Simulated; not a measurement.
# AuC2N2Se2, a composed functional: a self-consistent calculation at fixed positions

Program: an electronic-structure code (development build), plane waves with its own PAW datasets. The cell is a known structure type with other elements put in, then strained and with its atoms displaced. It was generated, and needn't be a real material.

## Input

Lengths are in Å, energies in eV and positions fractional. Keys for the starting density, mixing and convergence are left out.

```yaml
crystal:
  lattice:
    - [4.075002, -0.047171, -0.046544]
    - [1.665475, 5.436374, -0.050584]
    - [0.458467, 1.120804, 6.254357]
  atoms:
    - { symbol: Au, position: [0.002685, 0.01137, 0.014298] }
    - { symbol: C, position: [0.212397, 0.528849, 0.776665] }
    - { symbol: C, position: [0.751937, 0.481729, 0.216205] }
    - { symbol: "N", position: [0.93737, 0.275076, 0.138951] }
    - { symbol: "N", position: [0.147867, 0.720047, 0.858819] }
    - { symbol: Se, position: [0.328611, 0.232801, 0.723045] }
    - { symbol: Se, position: [0.653148, 0.819771, 0.278661] }
kpoints:
  mp_grid: { grid: [5, 4, 3], shift: [0.5, 0.0, 0.5] }
magnetization:
  spin_polarized: false
scf:
  occupations: { method: fermi_dirac, width: 0.0148 }
  lower_state_search: "off"
hamiltonian:
  pseudopotentials: { kind: paw }
  xc: { exchange: b88, correlation: pbe }
basis:
  ecutwfc: 420
```

## Result

- Free energy: -25417.6390 eV per cell, -3631.0913 eV per atom (its zero depends on the PAW datasets)
- Energy extrapolated to zero smearing: -25417.6364 eV per cell
- Valence electrons: 69
- k-points at the start of the run: 31
- Spin: not polarised

Electrons near each atom are the smooth valence density's integral over a sphere (radii in Å: Au 1.40, C 1.06, N 1.02, Se 1.40). The spheres may overlap, only waves up to 11 Å⁻¹ are summed, and the values aren't ionic charges.

| Atom | Electrons |
|---|---|
| Au 1 | 18.49 |
| C 2 | 4.58 |
| C 3 | 3.92 |
| N 4 | 5.25 |
| N 5 | 5.23 |
| Se 6 | 15.43 |
| Se 7 | 15.06 |

Long-wave Fourier components of the smooth valence density, as its integral over the cell times exp(-iG·r), in electrons:

| h k l | d, Å | Re | Im |
|---|---|---|---|
| 0 0 1 | 6.266 | 18.8 | -1.38 |
| 0 1 0 | 5.375 | 15.3 | -2.19 |
| 0 1 1 | 4.476 | 29.0 | -6.55 |
| 1 0 0 | 3.910 | 7.66 | -2.61 |
| 0 1 -1 | 3.773 | -5.65 | 4.23 |
| 1 1 0 | 3.683 | -6.14 | 0.49 |
| 1 1 1 | 3.364 | 2.60 | -1.77 |
| 1 0 1 | 3.330 | 45.3 | -1.40 |
| 1 0 -1 | 3.305 | -9.01 | -0.62 |
| 0 0 2 | 3.133 | -14.5 | -2.12 |
| 1 1 -1 | 3.014 | 31.8 | -2.33 |
| 0 1 2 | 2.934 | -3.54 | -0.88 |
| 1 -1 0 | 2.814 | 19.2 | 4.89 |
| 0 2 0 | 2.687 | -8.08 | 3.70 |

This state isn't known to be the ground state.
